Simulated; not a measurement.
# Cu2Te2, PBE +U: a self-consistent calculation at fixed positions

Program: an electronic-structure code (development build), plane waves with its own PAW datasets. The cell is a known structure type with other elements put in, at an estimated volume. It was generated, and needn't be a real material.

## Input

Lengths are in Å, energies in eV and positions fractional. Keys for the starting density, mixing and convergence are left out.

```yaml
crystal:
  lattice:
    - [5.71380253, 2.85690126, 2.85690126]
    - [2.85690126, 5.71380253, 2.85690126]
    - [2.85690126, 2.85690126, 5.71380253]
  atoms:
    - { symbol: Cu, position: [0.0, 0.0, 0.0], spin: 1.0 }
    - { symbol: Cu, position: [0.5, 0.5, 0.5], spin: 1.0 }
    - { symbol: Te, position: [0.25, 0.25, 0.25] }
    - { symbol: Te, position: [0.75, 0.75, 0.75] }
kpoints:
  mp_grid: { grid: [5, 5, 5], shift: [0.5, 0.5, 0.5] }
magnetization:
  spin_polarized: true
scf:
  occupations: { method: fermi_dirac, width: 0.0139 }
hamiltonian:
  pseudopotentials: { kind: paw }
  xc: pbe
  hubbard:
    projectors: all-electron-ortho-atomic
    sites: [{ species: Cu, l: d, u_eff: 2.87 }]
basis:
  ecutwfc: 420
```

## Result

- Free energy: -27209.3014 eV per cell, -6802.3253 eV per atom (its zero depends on the PAW datasets)
- Energy extrapolated to zero smearing: -27209.2994 eV per cell
- Valence electrons: 70
- k-points at the start of the run: 19
- Spin: collinear, with every site's spin moment under 0.01 μB

Electrons near each atom are the smooth valence density's integral over a sphere (radii in Å: Cu 1.40, Te 1.40). The spheres may overlap, only waves up to 11 Å⁻¹ are summed, and the values aren't ionic charges.

| Atom | Electrons |
|---|---|
| Cu 1 | 18.30 |
| Cu 2 | 18.30 |
| Te 3 | 13.91 |
| Te 4 | 13.91 |

Long-wave Fourier components of the smooth valence density, as the integral over the cell of the density times exp(-iG·r), in electrons:

| h k l | d, Å | Re | Im |
|---|---|---|---|
| 0 1 1 | 3.299 | 10.1 | 0.00 |
| 1 0 1 | 3.299 | 10.1 | 0.00 |
| 1 1 0 | 3.299 | 10.1 | 0.00 |
| 2 2 2 | 3.299 | 10.1 | 0.00 |
| 1 1 2 | 2.857 | 46.3 | 0.00 |
| 1 2 1 | 2.857 | 46.3 | 0.00 |
| 2 1 1 | 2.857 | 46.3 | 0.00 |
| 0 1 -1 | 2.020 | 35.2 | 0.00 |
| 1 0 -1 | 2.020 | 35.2 | 0.00 |
| 1 -1 0 | 2.020 | 35.2 | 0.00 |
| 2 3 3 | 2.020 | 35.2 | 0.00 |
| 3 2 3 | 2.020 | 35.2 | 0.00 |
| 3 3 2 | 2.020 | 35.2 | 0.00 |
| 0 0 2 | 1.723 | 10.4 | 0.00 |

This state isn't known to be the ground state.
